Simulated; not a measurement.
# Mg2In6, PBE: a self-consistent calculation at fixed positions

Program: an electronic-structure code (development build), plane waves with its own PAW datasets. The cell is a known structure type with other elements put in, then strained and with its atoms displaced. It was generated, and needn't be a real material.

## Input

Lengths are in Å, energies in eV and positions fractional. Keys for the starting density, mixing and convergence are left out.

```yaml
crystal:
  lattice:
    - [6.257094, -0.075455, -0.137465]
    - [-3.193893, 5.518818, 0.11279]
    - [-0.111253, 0.041172, 5.262241]
  atoms:
    - { symbol: Mg, position: [0.371363, 0.640403, 0.312491] }
    - { symbol: Mg, position: [0.659454, 0.327162, 0.770541] }
    - { symbol: In, position: [0.85093, 0.644772, 0.310239] }
    - { symbol: In, position: [0.190982, 0.824699, 0.763509] }
    - { symbol: In, position: [0.349272, 0.184324, 0.351739] }
    - { symbol: In, position: [0.156455, 0.314484, 0.724817] }
    - { symbol: In, position: [0.786468, 0.056862, 0.298496] }
    - { symbol: In, position: [0.640498, 0.769999, 0.75057] }
kpoints:
  mp_grid: { grid: [4, 4, 4], shift: [0.5, 0.0, 0.5] }
magnetization:
  spin_polarized: false
scf:
  occupations: { method: fermi_dirac }
  lower_state_search: "off"
hamiltonian:
  pseudopotentials: { kind: paw }
  xc: pbe
basis:
  ecutwfc: 420
```

## Result

- Free energy: -37432.6300 eV per cell, -4679.0787 eV per atom (its zero depends on the PAW datasets)
- Energy extrapolated to zero smearing: -37432.5821 eV per cell
- Valence electrons: 98
- k-points at the start of the run: 32
- Spin: not polarised

Electrons near each atom are the smooth valence density's integral over a sphere (radii in Å: Mg 1.40, In 1.40). The spheres may overlap, only waves up to 11 Å⁻¹ are summed, and the values aren't ionic charges.

| Atom | Electrons |
|---|---|
| Mg 1 | 9.08 |
| Mg 2 | 8.92 |
| In 3 | 11.54 |
| In 4 | 11.50 |
| In 5 | 11.60 |
| In 6 | 11.57 |
| In 7 | 11.57 |
| In 8 | 11.61 |

Long-wave Fourier components of the smooth valence density, as the integral over the cell of the density times exp(-iG·r), in electrons:

| h k l | d, Å | Re | Im |
|---|---|---|---|
| 1 -1 0 | 5.486 | 7.81 | 0.96 |
| 0 1 0 | 5.479 | 0.18 | 4.30 |
| 1 0 0 | 5.376 | -5.14 | 0.78 |
| 0 0 1 | 5.258 | -16.4 | 3.73 |
| 1 -1 -1 | 3.885 | -5.44 | 2.37 |
| 0 1 1 | 3.823 | 0.26 | -1.10 |
| 1 0 -1 | 3.816 | -4.84 | 1.93 |
| 0 1 -1 | 3.766 | -0.84 | 5.23 |
| 1 -1 1 | 3.713 | -3.81 | -3.16 |
| 1 0 1 | 3.705 | 7.83 | 3.10 |
| 1 -2 0 | 3.187 | 1.05 | 5.59 |
| 2 -1 0 | 3.126 | -2.71 | -1.84 |
| 1 1 0 | 3.122 | -3.41 | 1.61 |
| 1 -2 -1 | 2.768 | -8.61 | 0.89 |

This state isn't known to be the ground state.
